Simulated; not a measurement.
# KS2Fe, HSE06: a self-consistent calculation at fixed positions

Program: an electronic-structure code (development build), plane waves with its own PAW datasets. The cell is a known structure type with other elements put in, at an estimated volume. It was generated, and needn't be a real material.

## Input

Lengths are in Å, energies in eV and positions fractional. Keys for the starting density, mixing and convergence are left out.

```yaml
crystal:
  lattice:
    - [3.3822264, 0.0, 0.0]
    - [-1.6911137, 2.92910638, 0.0]
    - [-1.6911137, 0.97636846, 6.62623025]
  atoms:
    - { symbol: K, position: [0.0, 0.0, 0.0] }
    - { symbol: S, position: [0.2241, 0.7759, 0.6723] }
    - { symbol: S, position: [0.7759, 0.2241, 0.3277] }
    - { symbol: Fe, position: [0.5, 0.5, 0.5], spin: 4.0 }
kpoints:
  mp_grid: { grid: [6, 6, 3], shift: [0, 0, 0] }
magnetization:
  spin_polarized: true
scf:
  occupations: { method: fermi_dirac }
hamiltonian:
  pseudopotentials: { kind: paw }
  xc: hse06
basis:
  ecutwfc: 420
```

## Result

- Free energy: -7825.0424 eV per cell, -1956.2606 eV per atom (its zero depends on the PAW datasets)
- Energy extrapolated to zero smearing: -7825.0424 eV per cell
- Valence electrons: 37
- k-points at the start of the run: 34
- Spin: collinear
- Total spin moment of the cell: about 1.0 μB

Electrons near each atom are the smooth valence density's integral over a sphere (radii in Å: K 1.40, S 1.32, Fe 1.40). The spheres may overlap, only waves up to 11 Å⁻¹ are summed, and the values aren't ionic charges. The spin moments are the program's own, from other spheres that don't overlap.

| Atom | Electrons | Spin moment, μB |
|---|---|---|
| K 1 | 7.99 | 0.00 |
| S 2 | 5.63 | -0.07 |
| S 3 | 5.63 | -0.07 |
| Fe 4 | 16.33 | 1.11 |

Long-wave Fourier components of the smooth valence density, as the integral over the cell of the density times exp(-iG·r), in electrons:

| h k l | d, Å | Re | Im |
|---|---|---|---|
| 0 0 1 | 6.626 | -11.9 | 0.00 |
| 0 0 2 | 3.313 | 13.9 | 0.00 |
| 0 1 0 | 2.898 | -5.49 | 0.00 |
| 1 -1 -1 | 2.898 | -5.49 | 0.00 |
| 1 0 0 | 2.898 | -5.49 | 0.00 |
| 0 1 1 | 2.810 | 11.2 | 0.00 |
| 1 -1 0 | 2.810 | 11.2 | 0.00 |
| 1 0 -1 | 2.810 | 11.2 | 0.00 |
| 0 1 -1 | 2.523 | 17.4 | 0.00 |
| 1 0 1 | 2.523 | 17.4 | 0.00 |
| 1 -1 -2 | 2.523 | 17.4 | 0.00 |
| 0 1 2 | 2.358 | -3.67 | 0.00 |
| 1 -1 1 | 2.358 | -3.67 | 0.00 |
| 1 0 -2 | 2.358 | -3.67 | 0.00 |

This state isn't known to be the ground state. A hybrid can settle in a wrong state on a partly filled d or f shell, so these values are doubtful.
